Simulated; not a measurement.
# B2LuH4Zr2, a composed functional: a self-consistent calculation at fixed positions

Program: an electronic-structure code (development build), plane waves with its own PAW datasets. The cell is a stack of two films. It was generated, and needn't be a real material.

## Input

Lengths are in Å, energies in eV and positions fractional. Keys for the starting density, mixing and convergence are left out.

```yaml
crystal:
  lattice:
    - [4.179692, 0.002974, 0.000348]
    - [-1.295962, 3.057277, -0.01138]
    - [0.000675, -0.029918, 8.061768]
  atoms:
    - { symbol: B, position: [0.58067, 0.655861, 0.237037] }
    - { symbol: B, position: [0.48128, 0.109193, 0.105999] }
    - { symbol: Lu, position: [0.001613, 0.380923, 0.174517] }
    - { symbol: H, position: [0.309796, 0.884199, 0.614173] }
    - { symbol: H, position: [0.735378, 0.508581, 0.904754] }
    - { symbol: H, position: [0.659287, 0.569443, 0.472601] }
    - { symbol: H, position: [0.016343, 0.196402, 0.761425] }
    - { symbol: Zr, position: [0.970317, 0.181003, 0.53558] }
    - { symbol: Zr, position: [0.332856, 0.820952, 0.82116] }
kpoints:
  mp_grid: { grid: [5, 6, 3], shift: [0.0, 0.5, 0.5] }
magnetization:
  spin_polarized: false
scf:
  occupations: { method: fermi_dirac, width: 0.0624 }
  lower_state_search: "off"
hamiltonian:
  pseudopotentials: { kind: paw }
  xc: { exchange: rpbe, correlation: none }
basis:
  ecutwfc: 420
```

## Result

- Free energy: -23260.9019 eV per cell, -2584.5447 eV per atom (its zero depends on the PAW datasets)
- Energy extrapolated to zero smearing: -23260.8753 eV per cell
- Valence electrons: 59
- k-points at the start of the run: 45
- Spin: not polarised

Electrons near each atom are the smooth valence density's integral over a sphere (radii in Å: B 1.15, Lu 1.40, H 0.66, Zr 1.40). The spheres may overlap, only waves up to 11 Å⁻¹ are summed, and the values aren't ionic charges.

| Atom | Electrons |
|---|---|
| B 1 | 2.84 |
| B 2 | 2.95 |
| Lu 3 | 23.46 |
| H 4 | 0.80 |
| H 5 | 0.63 |
| H 6 | 0.68 |
| H 7 | 0.76 |
| Zr 8 | 10.06 |
| Zr 9 | 10.14 |

Long-wave Fourier components of the smooth valence density, as its integral over the cell times exp(-iG·r), in electrons:

| h k l | d, Å | Re | Im |
|---|---|---|---|
| 0 0 1 | 8.062 | 6.49 | -11.3 |
| 0 0 2 | 4.031 | -10.7 | -15.5 |
| 1 0 0 | 3.849 | 19.6 | -4.01 |
| 1 0 -1 | 3.477 | -6.42 | 11.4 |
| 1 0 1 | 3.470 | 5.48 | -18.4 |
| 0 1 0 | 3.058 | -7.85 | -11.4 |
| 1 -1 0 | 3.040 | -16.5 | 16.9 |
| 0 1 -1 | 2.866 | 6.22 | -13.3 |
| 0 1 1 | 2.852 | -18.9 | 14.5 |
| 1 -1 1 | 2.849 | -1.29 | 4.89 |
| 1 -1 -1 | 2.840 | -18.5 | -5.75 |
| 1 0 -2 | 2.788 | -5.96 | 20.3 |
| 1 0 2 | 2.780 | -1.01 | -12.1 |
| 0 0 3 | 2.687 | -26.0 | 4.74 |

This state isn't known to be the ground state.
